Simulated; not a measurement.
# SnTiCo2, r2SCAN with spin-orbit coupling: a self-consistent calculation at fixed positions

Program: an electronic-structure code (development build), plane waves with its own PAW datasets. The cell is strained, with displaced atoms. It was generated, and needn't be a real material.

## Input

Lengths are in Å, energies in eV and positions fractional. Keys for the starting density, mixing and convergence are left out.

```yaml
crystal:
  lattice:
    - [0.056096, 3.02093, 3.112174]
    - [3.122454, 0.015581, 3.152689]
    - [3.128206, 3.067196, 0.00983]
  atoms:
    - { symbol: Sn, position: [0.049785, 0.898327, 0.124139] }
    - { symbol: Ti, position: [0.47631, 0.543806, 0.460226] }
    - { symbol: Co, position: [0.270653, 0.248595, 0.294152] }
    - { symbol: Co, position: [0.76651, 0.75128, 0.749506] }
kpoints:
  mp_grid: { grid: [5, 5, 5], shift: [0.0, 0.5, 0.0] }
magnetization:
  noncollinear: true
  spin_orbit: true
scf:
  occupations: { method: fermi_dirac, width: 0.011 }
hamiltonian:
  pseudopotentials: { kind: paw_fr }
  xc: r2scan
basis:
  ecutwfc: 500
```

## Result

- Free energy: -18790.3083 eV per cell, -4697.5771 eV per atom (its zero depends on the PAW datasets)
- Energy extrapolated to zero smearing: -18790.3073 eV per cell
- Valence electrons: 60
- k-points at the start of the run: 63
- Spin: spinor wavefunctions, with every site's spin moment under 0.01 μB

Electrons near each atom are the smooth valence density's integral over a sphere (radii in Å: Sn 1.40, Ti 1.40, Co 1.39). The spheres may overlap, only waves up to 11 Å⁻¹ are summed, and the values aren't ionic charges.

| Atom | Electrons |
|---|---|
| Sn 1 | 12.81 |
| Ti 2 | 11.18 |
| Co 3 | 16.89 |
| Co 4 | 16.95 |

Long-wave Fourier components of the smooth valence density, as the integral over the cell of the density times exp(-iG·r), in electrons:

| h k l | d, Å | Re | Im |
|---|---|---|---|
| 1 1 1 | 3.595 | 4.08 | -6.19 |
| 0 0 1 | 3.581 | -5.20 | -8.14 |
| 0 1 0 | 3.570 | -0.22 | 7.86 |
| 1 0 0 | 3.509 | 0.36 | -4.05 |
| 1 1 0 | 3.127 | -10.2 | 4.80 |
| 0 1 1 | 3.096 | -9.49 | 2.12 |
| 1 0 1 | 3.036 | -13.9 | 1.92 |
| 1 2 1 | 2.219 | 31.2 | -4.91 |
| 1 1 2 | 2.190 | 25.2 | -11.1 |
| 0 1 -1 | 2.189 | 25.7 | 5.81 |
| 1 0 -1 | 2.183 | 30.9 | 2.47 |
| 2 1 1 | 2.167 | 28.0 | -9.90 |
| 1 -1 0 | 2.146 | 28.2 | -4.84 |
| 1 2 0 | 1.889 | -1.43 | 5.68 |

A later search on this cell and these settings reached a lower state, so the state above isn't the ground state.
